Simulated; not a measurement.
# Pt4Ho2, PBE: a self-consistent calculation at fixed positions

Program: an electronic-structure code (development build), plane waves with its own PAW datasets. The cell matches entry 1523545 of the Crystallography Open Database, at 1.045 times its volume per atom.

## Input

Lengths are in Å, energies in eV and positions fractional. Keys for the starting density, mixing and convergence are left out.

```yaml
crystal:
  lattice:
    - [0.0, 3.85173686, 3.85173686]
    - [3.85173686, 0.0, 3.85173686]
    - [3.85173686, 3.85173686, 0.0]
  atoms:
    - { symbol: Pt, position: [0.625, 0.625, 0.625] }
    - { symbol: Pt, position: [0.125, 0.625, 0.625] }
    - { symbol: Pt, position: [0.625, 0.625, 0.125] }
    - { symbol: Pt, position: [0.625, 0.125, 0.625] }
    - { symbol: Ho, position: [0.0, 0.0, 0.0] }
    - { symbol: Ho, position: [0.25, 0.25, 0.25] }
kpoints:
  mp_grid: { grid: [4, 4, 4], shift: [0.0, 0.0, 0.0] }
magnetization:
  spin_polarized: true
scf:
  occupations: { method: methfessel_paxton, width: 0.2551 }
hamiltonian:
  pseudopotentials: { kind: paw }
  xc: pbe
basis:
  ecutwfc: 420
```

## Result

- Free energy: -72737.1844 eV per cell, -12122.8641 eV per atom (its zero depends on the PAW datasets)
- Energy extrapolated to zero smearing: -72737.1753 eV per cell
- Valence electrons: 114
- k-points at the start of the run: 36 (the crystal's symmetry wasn't imposed)
- Spin: collinear
- Total spin moment of the cell: about 7.2 μB

Electrons near each atom are the smooth valence density's integral over a sphere (radii in Å: Pt 1.40, Ho 1.40). The spheres may overlap, only waves up to 11 Å⁻¹ are summed, and the values aren't ionic charges. The spin moments are the program's own, from other spheres that don't overlap.

| Atom | Electrons | Spin moment, μB |
|---|---|---|
| Pt 1 | 17.08 | 0.01 |
| Pt 2 | 17.08 | 0.01 |
| Pt 3 | 17.08 | 0.01 |
| Pt 4 | 17.08 | 0.01 |
| Ho 5 | 18.88 | 3.57 |
| Ho 6 | 18.88 | 3.57 |

Long-wave Fourier components of the smooth valence density, as its integral over the cell times exp(-iG·r), in electrons:

| h k l | d, Å | Re | Im |
|---|---|---|---|
| 0 0 1 | 4.448 | -3.39 | 3.39 |
| 0 1 0 | 4.448 | -3.39 | 3.39 |
| 1 0 0 | 4.448 | -3.39 | 3.39 |
| 1 1 1 | 4.448 | -3.39 | -3.39 |
| 0 1 -1 | 2.724 | 25.1 | 0.00 |
| 1 0 -1 | 2.724 | 25.1 | 0.00 |
| 1 1 2 | 2.724 | 25.1 | 0.00 |
| 1 2 1 | 2.724 | 25.1 | 0.00 |
| 1 -1 0 | 2.724 | 25.1 | 0.00 |
| 2 1 1 | 2.724 | 25.1 | 0.00 |
| 1 1 -1 | 2.323 | 22.4 | -22.4 |
| 1 2 0 | 2.323 | 22.4 | 22.4 |
| 2 1 0 | 2.323 | 22.4 | 22.4 |
| 2 2 1 | 2.323 | 22.4 | -22.4 |

This state isn't known to be the ground state. An open f shell has many self-consistent states, and a run often ends in a higher one.
